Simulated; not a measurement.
# Y2B4, HSE06: a self-consistent calculation at fixed positions

Program: an electronic-structure code (development build), plane waves with its own PAW datasets. The cell is strained, with displaced atoms. It was generated, and needn't be a real material.

## Input

Lengths are in Å, energies in eV and positions fractional. Keys for the starting density, mixing and convergence are left out.

```yaml
crystal:
  lattice:
    - [1.679047, 2.869935, -3.77339]
    - [-1.649127, 2.863288, 0.007906]
    - [1.716466, 2.912794, 3.821346]
  atoms:
    - { symbol: "Y", position: [0.989135, 0.006944, 0.007576] }
    - { symbol: "Y", position: [0.503027, 0.997027, 0.504028] }
    - { symbol: B, position: [0.409236, 0.342949, 0.915341] }
    - { symbol: B, position: [0.9357, 0.318331, 0.44134] }
    - { symbol: B, position: [0.076916, 0.672426, 0.586967] }
    - { symbol: B, position: [0.575949, 0.681803, 0.067558] }
kpoints:
  mp_grid: { grid: [2, 4, 2], shift: [0, 0, 0] }
magnetization:
  spin_polarized: false
scf:
  occupations: { method: fermi_dirac }
hamiltonian:
  pseudopotentials: { kind: paw }
  xc: hse06
basis:
  ecutwfc: 420
```

## Result

The hybrid ran on the mesh above. Its free energy and density were then corrected to a 4×6×4 mesh, by adding the change that a PBE run showed between the two meshes.

- Free energy: -8329.8240 eV per cell, -1388.3040 eV per atom (its zero depends on the PAW datasets)
- Valence electrons: 34
- k-points at the start of the run: 12
- Spin: not polarised

Electrons near each atom are the smooth valence density's integral over a sphere (radii in Å: Y 1.40, B 1.15). The spheres may overlap, only waves up to 11 Å⁻¹ are summed, and the values aren't ionic charges.

| Atom | Electrons |
|---|---|
| Y 1 | 9.11 |
| Y 2 | 9.10 |
| B 3 | 2.95 |
| B 4 | 2.93 |
| B 5 | 3.01 |
| B 6 | 2.89 |

Long-wave Fourier components of the smooth valence density, as its integral over the cell times exp(-iG·r), in electrons:

| h k l | d, Å | Re | Im |
|---|---|---|---|
| 0 0 1 | 4.655 | -0.03 | 0.40 |
| 1 0 0 | 4.593 | 0.15 | 0.35 |
| 1 0 -1 | 3.797 | 5.83 | 0.68 |
| 0 1 1 | 3.035 | -0.12 | -0.45 |
| 1 1 0 | 3.025 | -0.11 | 0.14 |
| 1 0 1 | 2.914 | 7.00 | -0.05 |
| 1 1 1 | 2.877 | 7.59 | -0.16 |
| 0 1 0 | 2.872 | 7.52 | -0.06 |
| 1 0 -2 | 2.334 | -0.07 | 0.82 |
| 0 0 2 | 2.328 | 9.41 | -0.61 |
| 2 0 -1 | 2.310 | -0.18 | 0.78 |
| 0 1 2 | 2.305 | 8.71 | -0.70 |
| 2 0 0 | 2.296 | 9.05 | 0.34 |
| 1 1 -1 | 2.293 | 8.67 | 0.34 |

This state isn't known to be the ground state.
